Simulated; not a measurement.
# WCu2Se4, LDA +U: a self-consistent calculation at fixed positions

Program: an electronic-structure code (development build), plane waves with its own PAW datasets. The cell is a known structure type with other elements put in, at an estimated volume. It was generated, and needn't be a real material.

## Input

Lengths are in Å, energies in eV and positions fractional. Keys for the starting density, mixing and convergence are left out.

```yaml
crystal:
  lattice:
    - [0.0, 5.799913, 0.0]
    - [5.799913, 0.0, 0.0]
    - [2.899956, 2.899956, -5.363205]
  atoms:
    - { symbol: W, position: [0.0, 0.0, 0.0] }
    - { symbol: Cu, position: [0.0, 0.5, 0.0] }
    - { symbol: Cu, position: [0.5, 0.0, 0.0] }
    - { symbol: Se, position: [0.357, 0.357, 0.7622] }
    - { symbol: Se, position: [0.643, 0.1192, 0.2378] }
    - { symbol: Se, position: [0.8808, 0.8808, 0.7622] }
    - { symbol: Se, position: [0.1192, 0.643, 0.2378] }
kpoints:
  mp_grid: { grid: [4, 4, 4], shift: [0.0, 0.0, 0.0] }
magnetization:
  spin_polarized: true
scf:
  occupations: { method: fermi_dirac, width: 0.0416 }
hamiltonian:
  pseudopotentials: { kind: paw }
  xc: lda
  hubbard:
    projectors: all-electron-ortho-atomic
    sites:
      - { species: Cu, l: d, u_eff: 1.36 }
      - { species: W, l: d, u_eff: 1.03 }
    double_counting: amf
basis:
  ecutwfc: 420
```

## Result

- Free energy: -44775.6223 eV per cell, -6396.5175 eV per atom (its zero depends on the PAW datasets)
- Energy extrapolated to zero smearing: -44775.6223 eV per cell
- Valence electrons: 116
- k-points at the start of the run: 13
- Spin: collinear, with every site's spin moment under 0.01 μB

Electrons near each atom are the smooth valence density's integral over a sphere (radii in Å: W 1.40, Cu 1.40, Se 1.40). The spheres may overlap, only waves up to 11 Å⁻¹ are summed, and the values aren't ionic charges.

| Atom | Electrons |
|---|---|
| W 1 | 12.71 |
| Cu 2 | 18.68 |
| Cu 3 | 18.68 |
| Se 4 | 15.15 |
| Se 5 | 15.15 |
| Se 6 | 15.15 |
| Se 7 | 15.15 |

Long-wave Fourier components of the smooth valence density, as its integral over the cell times exp(-iG·r), in electrons:

| h k l | d, Å | Re | Im |
|---|---|---|---|
| 0 0 1 | 5.363 | 49.9 | 0.00 |
| 0 1 0 | 5.102 | 13.9 | 0.00 |
| 0 1 1 | 5.102 | 13.9 | 0.00 |
| 1 0 0 | 5.102 | 13.9 | 0.00 |
| 1 0 1 | 5.102 | 13.9 | 0.00 |
| 1 1 1 | 4.101 | -22.6 | 0.00 |
| 1 -1 0 | 4.101 | -22.6 | 0.00 |
| 1 1 0 | 3.258 | -22.2 | 45.3 |
| 1 -1 1 | 3.258 | -22.2 | 45.3 |
| 1 -1 -1 | 3.258 | -22.2 | -45.3 |
| 1 1 2 | 3.258 | -22.2 | -45.3 |
| 0 1 2 | 3.044 | 5.28 | 0.00 |
| 0 1 -1 | 3.044 | 5.28 | 0.00 |
| 1 0 2 | 3.044 | 5.28 | 0.00 |

This state isn't known to be the ground state.
